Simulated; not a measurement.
# Nb2P2O10, a composed functional +U: a self-consistent calculation at fixed positions

Program: an electronic-structure code (development build), plane waves with its own PAW datasets. The cell matches entry 1517720 of the Crystallography Open Database, at 1.008 times its volume per atom.

## Input

Lengths are in Å, energies in eV and positions fractional. Keys for the starting density, mixing and convergence are left out.

```yaml
crystal:
  lattice:
    - [6.407988, 0.0, 0.0]
    - [0.0, 6.407988, 0.0]
    - [0.0, 0.0, 4.115302]
  atoms:
    - { symbol: Nb, position: [0.25, 0.25, 0.7826] }
    - { symbol: Nb, position: [0.75, 0.75, 0.2174] }
    - { symbol: P, position: [0.25, 0.75, 0.5] }
    - { symbol: P, position: [0.75, 0.25, 0.5] }
    - { symbol: O, position: [0.25, 0.25, 0.2074] }
    - { symbol: O, position: [0.75, 0.75, 0.7926] }
    - { symbol: O, position: [0.7422, 0.4453, 0.2865] }
    - { symbol: O, position: [0.0547, 0.7422, 0.2865] }
    - { symbol: O, position: [0.7578, 0.0547, 0.2865] }
    - { symbol: O, position: [0.4453, 0.7578, 0.2865] }
    - { symbol: O, position: [0.2578, 0.5547, 0.7135] }
    - { symbol: O, position: [0.9453, 0.2578, 0.7135] }
    - { symbol: O, position: [0.2422, 0.9453, 0.7135] }
    - { symbol: O, position: [0.5547, 0.2422, 0.7135] }
kpoints:
  mp_grid: { grid: [3, 3, 5], shift: [0.5, 0.5, 0.0] }
magnetization:
  spin_polarized: false
scf:
  occupations: { method: fermi_dirac }
  lower_state_search: "off"
hamiltonian:
  pseudopotentials: { kind: paw }
  xc: { exchange: r2scan, correlation: pbe }
  hubbard:
    projectors: all-electron-ortho-atomic
    sites:
      - { species: Nb, l: d, u_eff: 1.96 }
      - { species: O, l: p, u_eff: 1.81 }
basis:
  ecutwfc: 500
```

## Result

- Free energy: -16331.6031 eV per cell, -1166.5431 eV per atom (its zero depends on the PAW datasets)
- Energy extrapolated to zero smearing: -16331.6031 eV per cell
- Valence electrons: 96
- k-points at the start of the run: 9
- Spin: not polarised

Electrons near each atom are the smooth valence density's integral over a sphere (radii in Å: Nb 1.40, P 1.39, O 0.95). The spheres may overlap, only waves up to 11 Å⁻¹ are summed, and the values aren't ionic charges.

| Atom | Electrons |
|---|---|
| Nb 1 | 12.08 |
| Nb 2 | 12.08 |
| P 3 | 9.80 |
| P 4 | 9.80 |
| O 5 | 5.84 |
| O 6 | 5.84 |
| O 7 | 6.04 |
| O 8 | 6.04 |
| O 9 | 6.04 |
| O 10 | 6.04 |
| O 11 | 6.04 |
| O 12 | 6.04 |
| O 13 | 6.04 |
| O 14 | 6.04 |

Eigenvalues of the Hubbard occupation matrices (for one spin):

- Nb 1 4d: 0.20 0.28 0.28 0.30 0.34
- Nb 2 4d: 0.20 0.28 0.28 0.30 0.34
- O 5 2p: 0.80 0.81 0.81
- O 6 2p: 0.80 0.81 0.81
- O 7 2p: 0.77 0.89 0.89
- O 8 2p: 0.77 0.89 0.89
- O 9 2p: 0.77 0.89 0.89
- O 10 2p: 0.77 0.89 0.89
- O 11 2p: 0.77 0.89 0.89
- O 12 2p: 0.77 0.89 0.89
- O 13 2p: 0.77 0.89 0.89
- O 14 2p: 0.77 0.89 0.89

Long-wave Fourier components of the smooth valence density, as its integral over the cell times exp(-iG·r), in electrons:

| h k l | d, Å | Re | Im |
|---|---|---|---|
| 1 1 0 | 4.531 | -8.80 | 0.00 |
| 1 -1 0 | 4.531 | 8.80 | 0.00 |
| 0 0 1 | 4.115 | -8.08 | 0.00 |
| 0 1 1 | 3.463 | 17.7 | 0.00 |
| 0 1 -1 | 3.463 | -17.7 | 0.00 |
| 1 0 1 | 3.463 | 17.7 | 0.00 |
| 1 0 -1 | 3.463 | -17.7 | 0.00 |
| 0 2 0 | 3.204 | -30.7 | 0.00 |
| 2 0 0 | 3.204 | -30.7 | 0.00 |
| 1 1 1 | 3.046 | -10.9 | 0.00 |
| 1 1 -1 | 3.046 | -10.9 | 0.00 |
| 1 -1 1 | 3.046 | 10.9 | 0.00 |
| 1 -1 -1 | 3.046 | 10.9 | 0.00 |
| 0 2 1 | 2.528 | -1.83 | 0.00 |

This state isn't known to be the ground state.
